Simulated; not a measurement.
# Ga2BCu3Ho3, r2SCAN: a self-consistent calculation at fixed positions

Program: an electronic-structure code (development build), plane waves with its own PAW datasets. The cell is a known structure type with other elements put in, then strained and with its atoms displaced. It was generated, and needn't be a real material.

## Input

Lengths are in Å, energies in eV and positions fractional. Keys for the starting density, mixing and convergence are left out.

```yaml
crystal:
  lattice:
    - [3.382351, 5.861715, 0.004158]
    - [-3.401375, 5.872699, -0.007255]
    - [0.006967, -0.001091, 4.152572]
  atoms:
    - { symbol: Ga, position: [0.332299, 0.329173, 0.005221] }
    - { symbol: Ga, position: [0.669344, 0.667468, 0.984619] }
    - { symbol: B, position: [0.999507, 0.003339, 0.50923] }
    - { symbol: Cu, position: [0.238701, 0.766529, 0.990183] }
    - { symbol: Cu, position: [0.765635, 0.005675, 0.992975] }
    - { symbol: Cu, position: [0.004696, 0.239534, 0.001838] }
    - { symbol: Ho, position: [0.562402, 0.433121, 0.513891] }
    - { symbol: Ho, position: [0.430263, 0.994576, 0.497216] }
    - { symbol: Ho, position: [0.999508, 0.571727, 0.500424] }
kpoints:
  mp_grid: { grid: [3, 3, 4], shift: [0.5, 0.0, 0.0] }
magnetization:
  spin_polarized: false
scf:
  occupations: { method: fermi_dirac, width: 0.1344 }
  lower_state_search: standard
hamiltonian:
  pseudopotentials: { kind: paw }
  xc: r2scan
basis:
  ecutwfc: 500
```

## Result

- Free energy: -61616.1178 eV per cell, -6846.2353 eV per atom (its zero depends on the PAW datasets)
- Energy extrapolated to zero smearing: -61615.2615 eV per cell
- Valence electrons: 149
- k-points at the start of the run: 19
- Spin: not polarised

Electrons near each atom are the smooth valence density's integral over a sphere (radii in Å: Ga 1.40, B 1.15, Cu 1.40, Ho 1.40). The spheres may overlap, only waves up to 11 Å⁻¹ are summed, and the values aren't ionic charges.

| Atom | Electrons |
|---|---|
| Ga 1 | 12.32 |
| Ga 2 | 12.32 |
| B 3 | 2.19 |
| Cu 4 | 18.43 |
| Cu 5 | 18.43 |
| Cu 6 | 18.45 |
| Ho 7 | 18.93 |
| Ho 8 | 18.95 |
| Ho 9 | 18.93 |

Long-wave Fourier components of the smooth valence density, as its integral over the cell times exp(-iG·r), in electrons:

| h k l | d, Å | Re | Im |
|---|---|---|---|
| 0 1 0 | 5.881 | -3.22 | 0.27 |
| 1 1 0 | 5.867 | -3.69 | -0.73 |
| 1 0 0 | 5.865 | -3.59 | -1.21 |
| 0 0 1 | 4.153 | 19.7 | 3.53 |
| 0 1 -1 | 3.397 | 20.4 | -0.73 |
| 1 2 0 | 3.393 | -6.30 | 4.24 |
| 1 0 1 | 3.393 | 17.5 | -1.05 |
| 1 -1 0 | 3.392 | -8.08 | 4.97 |
| 1 1 -1 | 3.390 | 17.7 | -2.99 |
| 1 1 1 | 3.389 | 17.9 | 1.56 |
| 0 1 1 | 3.387 | 17.0 | -2.57 |
| 1 0 -1 | 3.385 | 20.3 | 1.29 |
| 2 1 0 | 3.384 | -11.0 | -4.23 |
| 0 2 0 | 2.941 | 8.12 | 0.18 |

This state isn't known to be the ground state.
